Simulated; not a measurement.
# Hg8O3Cl4, a composed functional: a self-consistent calculation at fixed positions

Program: an electronic-structure code (development build), plane waves with its own PAW datasets. The cell is a crystal's, with a point defect. It was generated, and needn't be a real material.

## Input

Lengths are in Å, energies in eV and positions fractional. Keys for the starting density, mixing and convergence are left out.

```yaml
crystal:
  lattice:
    - [-0.015395, 5.795051, 0.104911]
    - [2.116491, -2.803751, 5.787217]
    - [7.787655, -0.11917, -5.890892]
  atoms:
    - { symbol: Hg, position: [0.534545, 0.502617, 0.497193] }
    - { symbol: Hg, position: [0.012393, 0.487107, 0.035622] }
    - { symbol: Hg, position: [0.599892, 0.003921, 0.736289] }
    - { symbol: Hg, position: [0.401738, 0.021233, 0.252216] }
    - { symbol: Hg, position: [0.225058, 0.091016, 0.900239] }
    - { symbol: Hg, position: [0.151917, 0.897521, 0.612082] }
    - { symbol: Hg, position: [0.758091, 0.88037, 0.092388] }
    - { symbol: Hg, position: [0.866739, 0.083703, 0.415171] }
    - { symbol: O, position: [0.302205, 0.152001, 0.414664] }
    - { symbol: O, position: [0.111465, 0.85882, 0.069071] }
    - { symbol: O, position: [0.753297, 0.843206, 0.580933] }
    - { symbol: Cl, position: [0.476601, 0.377624, 0.158953] }
    - { symbol: Cl, position: [0.079128, 0.600842, 0.356323] }
    - { symbol: Cl, position: [0.514769, 0.62636, 0.868755] }
    - { symbol: Cl, position: [0.887768, 0.358408, 0.646753] }
kpoints:
  mp_grid: { grid: [4, 3, 2], shift: [0.0, 0.0, 0.0] }
magnetization:
  spin_polarized: false
scf:
  occupations: { method: fermi_dirac }
  lower_state_search: "off"
hamiltonian:
  pseudopotentials: { kind: paw }
  xc: { exchange: r2scan, correlation: pbe }
total_charge: 1
basis:
  ecutwfc: 500
```

## Result

- Free energy: -116653.7722 eV per cell, -7776.9181 eV per atom (its zero depends on the PAW datasets)
- Energy extrapolated to zero smearing: -116653.7048 eV per cell
- Valence electrons: 205
- k-points at the start of the run: 14
- Spin: not polarised

Electrons near each atom are the smooth valence density's integral over a sphere (radii in Å: Hg 1.40, O 0.95, Cl 1.28). The spheres may overlap, only waves up to 11 Å⁻¹ are summed, and the values aren't ionic charges.

| Atom | Electrons |
|---|---|
| Hg 1 | 18.52 |
| Hg 2 | 18.32 |
| Hg 3 | 18.60 |
| Hg 4 | 18.95 |
| Hg 5 | 18.40 |
| Hg 6 | 18.54 |
| Hg 7 | 18.56 |
| Hg 8 | 18.42 |
| O 9 | 5.73 |
| O 10 | 5.59 |
| O 11 | 5.68 |
| Cl 12 | 6.18 |
| Cl 13 | 6.16 |
| Cl 14 | 6.22 |
| Cl 15 | 6.21 |

Long-wave Fourier components of the smooth valence density, as its integral over the cell times exp(-iG·r), in electrons:

| h k l | d, Å | Re | Im |
|---|---|---|---|
| 0 0 1 | 9.325 | -6.74 | -4.52 |
| 0 1 0 | 5.928 | 49.2 | 3.76 |
| 0 1 -1 | 5.848 | -0.29 | -1.43 |
| 1 0 0 | 5.256 | -1.99 | -1.23 |
| 1 -1 0 | 5.154 | 5.39 | -10.1 |
| 1 0 -1 | 4.896 | 10.9 | -6.98 |
| 1 -1 1 | 4.745 | -9.45 | -0.01 |
| 0 0 2 | 4.662 | 23.8 | -13.3 |
| 0 1 1 | 4.442 | -8.25 | 11.0 |
| 0 1 -2 | 4.342 | -65.0 | 3.36 |
| 1 0 1 | 4.316 | 13.8 | -11.1 |
| 1 -1 -1 | 4.308 | -9.30 | 0.43 |
| 1 0 -2 | 3.773 | 14.8 | 12.6 |
| 1 -1 2 | 3.672 | 29.5 | 13.1 |

This state isn't known to be the ground state.
